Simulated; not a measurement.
# YBa2Cu3O6, r2SCAN with spin-orbit coupling: a self-consistent calculation at fixed positions

Program: an electronic-structure code (development build), plane waves with its own PAW datasets. The cell is strained, with displaced atoms. It was generated, and needn't be a real material.

## Input

Lengths are in Å, energies in eV and positions fractional. Keys for the starting density, mixing and convergence are left out.

```yaml
crystal:
  lattice:
    - [3.963086, -0.045674, -0.100015]
    - [-0.045674, 3.837359, -0.14585]
    - [-0.306695, -0.447248, 12.229952]
  atoms:
    - { symbol: "Y", position: [0.513423, 0.487946, 0.498788] }
    - { symbol: Ba, position: [0.510237, 0.444405, 0.198644] }
    - { symbol: Ba, position: [0.480605, 0.549049, 0.802189] }
    - { symbol: Cu, position: [0.99293, 0.021247, 0.990208] }
    - { symbol: Cu, position: [0.031041, 0.985854, 0.366301] }
    - { symbol: Cu, position: [0.056167, 0.013703, 0.631838] }
    - { symbol: O, position: [0.484714, 0.997246, 0.389587] }
    - { symbol: O, position: [0.021669, 0.485212, 0.384506] }
    - { symbol: O, position: [0.519704, 0.073058, 0.615355] }
    - { symbol: O, position: [0.009316, 0.426429, 0.621557] }
    - { symbol: O, position: [0.035448, 0.987254, 0.149569] }
    - { symbol: O, position: [0.942507, 0.966603, 0.838893] }
kpoints:
  mp_grid: { grid: [5, 5, 2], shift: [0.0, 0.0, 0.5] }
magnetization:
  noncollinear: true
  spin_orbit: true
scf:
  occupations: { method: fermi_dirac, width: 0.0352 }
hamiltonian:
  pseudopotentials: { kind: paw_fr }
  xc: r2scan
total_charge: -1
basis:
  ecutwfc: 500
```

## Result

- Free energy: -39053.4557 eV per cell, -3254.4546 eV per atom (its zero depends on the PAW datasets)
- Energy extrapolated to zero smearing: -39053.4451 eV per cell
- Valence electrons: 125
- k-points at the start of the run: 25
- Spin: spinor wavefunctions, with every site's spin moment under 0.01 μB

Electrons near each atom are the smooth valence density's integral over a sphere (radii in Å: Y 1.40, Ba 1.40, Cu 1.40, O 0.95). The spheres may overlap, only waves up to 11 Å⁻¹ are summed, and the values aren't ionic charges.

| Atom | Electrons |
|---|---|
| Y 1 | 9.01 |
| Ba 2 | 7.38 |
| Ba 3 | 7.47 |
| Cu 4 | 18.81 |
| Cu 5 | 19.37 |
| Cu 6 | 19.89 |
| O 7 | 5.78 |
| O 8 | 5.75 |
| O 9 | 5.75 |
| O 10 | 5.88 |
| O 11 | 5.62 |
| O 12 | 5.68 |

Long-wave Fourier components of the smooth valence density, as its integral over the cell times exp(-iG·r), in electrons:

| h k l | d, Å | Re | Im |
|---|---|---|---|
| 0 0 1 | 12.192 | -22.0 | 1.46 |
| 0 0 2 | 6.096 | 9.47 | 1.94 |
| 0 0 3 | 4.064 | 27.9 | 1.54 |
| 1 0 0 | 3.958 | 39.9 | -7.84 |
| 0 1 0 | 3.829 | 41.7 | -6.25 |
| 1 0 -1 | 3.823 | 5.55 | 6.27 |
| 0 1 -1 | 3.734 | 2.09 | 1.85 |
| 1 0 1 | 3.709 | 3.72 | 7.18 |
| 0 1 1 | 3.576 | 5.02 | 3.55 |
| 1 0 -2 | 3.401 | 12.0 | -0.30 |
| 0 1 -2 | 3.358 | 18.0 | -4.64 |
| 1 0 2 | 3.244 | 5.47 | 3.46 |
| 0 1 2 | 3.137 | 0.95 | -1.88 |
| 0 0 4 | 3.048 | -31.6 | 3.30 |

A later search on this cell and these settings reached a state 2.7 meV per atom lower, so the state above isn't the ground state.
